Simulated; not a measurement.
# Hg4W4Ni4S4, LDA: a self-consistent calculation at fixed positions

Program: an electronic-structure code (development build), plane waves with its own PAW datasets. The cell is a known structure type with other elements put in, then strained and with its atoms displaced. It was generated, and needn't be a real material.

## Input

Lengths are in Å, energies in eV and positions fractional. Keys for the starting density, mixing and convergence are left out.

```yaml
crystal:
  lattice:
    - [9.871002, 0.033724, -0.000268]
    - [0.014035, 4.10784, -0.003848]
    - [-0.000274, -0.009466, 10.054076]
  atoms:
    - { symbol: Hg, position: [0.154117, 0.264171, 0.615187] }
    - { symbol: Hg, position: [0.346291, 0.749275, 0.106347] }
    - { symbol: Hg, position: [0.660068, 0.252922, 0.896266] }
    - { symbol: Hg, position: [0.836753, 0.762933, 0.375261] }
    - { symbol: W, position: [0.473592, 0.238863, 0.411182] }
    - { symbol: W, position: [0.006644, 0.734521, 0.88592] }
    - { symbol: W, position: [0.968598, 0.200347, 0.112495] }
    - { symbol: W, position: [0.526143, 0.752085, 0.609887] }
    - { symbol: Ni, position: [0.145275, 0.262615, 0.835036] }
    - { symbol: Ni, position: [0.384123, 0.75552, 0.314496] }
    - { symbol: Ni, position: [0.622297, 0.231815, 0.670891] }
    - { symbol: Ni, position: [0.857784, 0.727109, 0.15259] }
    - { symbol: S, position: [0.208396, 0.257558, 0.382584] }
    - { symbol: S, position: [0.288361, 0.722971, 0.88551] }
    - { symbol: S, position: [0.707911, 0.227883, 0.109122] }
    - { symbol: S, position: [0.80237, 0.707291, 0.609244] }
kpoints:
  mp_grid: { grid: [2, 5, 2], shift: [0.0, 0.0, 0.5] }
magnetization:
  spin_polarized: false
scf:
  occupations: { method: fermi_dirac }
  lower_state_search: "off"
hamiltonian:
  pseudopotentials: { kind: paw }
  xc: lda
basis:
  ecutwfc: 420
```

## Result

- Free energy: -121161.4795 eV per cell, -7572.5925 eV per atom (its zero depends on the PAW datasets)
- Energy extrapolated to zero smearing: -121161.2459 eV per cell
- Valence electrons: 232
- k-points at the start of the run: 10
- Spin: not polarised

Electrons near each atom are the smooth valence density's integral over a sphere (radii in Å: Hg 1.40, W 1.40, Ni 1.38, S 1.32). The spheres may overlap, only waves up to 11 Å⁻¹ are summed, and the values aren't ionic charges.

| Atom | Electrons |
|---|---|
| Hg 1 | 18.73 |
| Hg 2 | 18.88 |
| Hg 3 | 18.82 |
| Hg 4 | 18.71 |
| W 5 | 12.12 |
| W 6 | 11.97 |
| W 7 | 12.14 |
| W 8 | 12.17 |
| Ni 9 | 17.92 |
| Ni 10 | 18.06 |
| Ni 11 | 17.98 |
| Ni 12 | 18.09 |
| S 13 | 5.16 |
| S 14 | 5.27 |
| S 15 | 5.42 |
| S 16 | 5.14 |

Long-wave Fourier components of the smooth valence density, as its integral over the cell times exp(-iG·r), in electrons:

| h k l | d, Å | Re | Im |
|---|---|---|---|
| 0 0 1 | 10.054 | 4.71 | 0.39 |
| 1 0 0 | 9.871 | -3.81 | 3.16 |
| 1 0 -1 | 7.044 | 22.2 | 0.89 |
| 1 0 1 | 7.043 | 29.2 | 2.85 |
| 0 0 2 | 5.027 | -10.0 | -3.66 |
| 2 0 0 | 4.935 | -5.49 | 3.38 |
| 1 0 -2 | 4.480 | -8.33 | 1.55 |
| 1 0 2 | 4.479 | 7.91 | 3.40 |
| 2 0 -1 | 4.431 | -99.1 | 4.51 |
| 2 0 1 | 4.430 | 86.4 | 5.98 |
| 0 1 0 | 4.108 | -0.05 | 0.29 |
| 0 1 -1 | 3.805 | -60.6 | 7.23 |
| 1 1 0 | 3.802 | -6.80 | 2.21 |
| 0 1 1 | 3.800 | 57.8 | -0.51 |

This state isn't known to be the ground state.
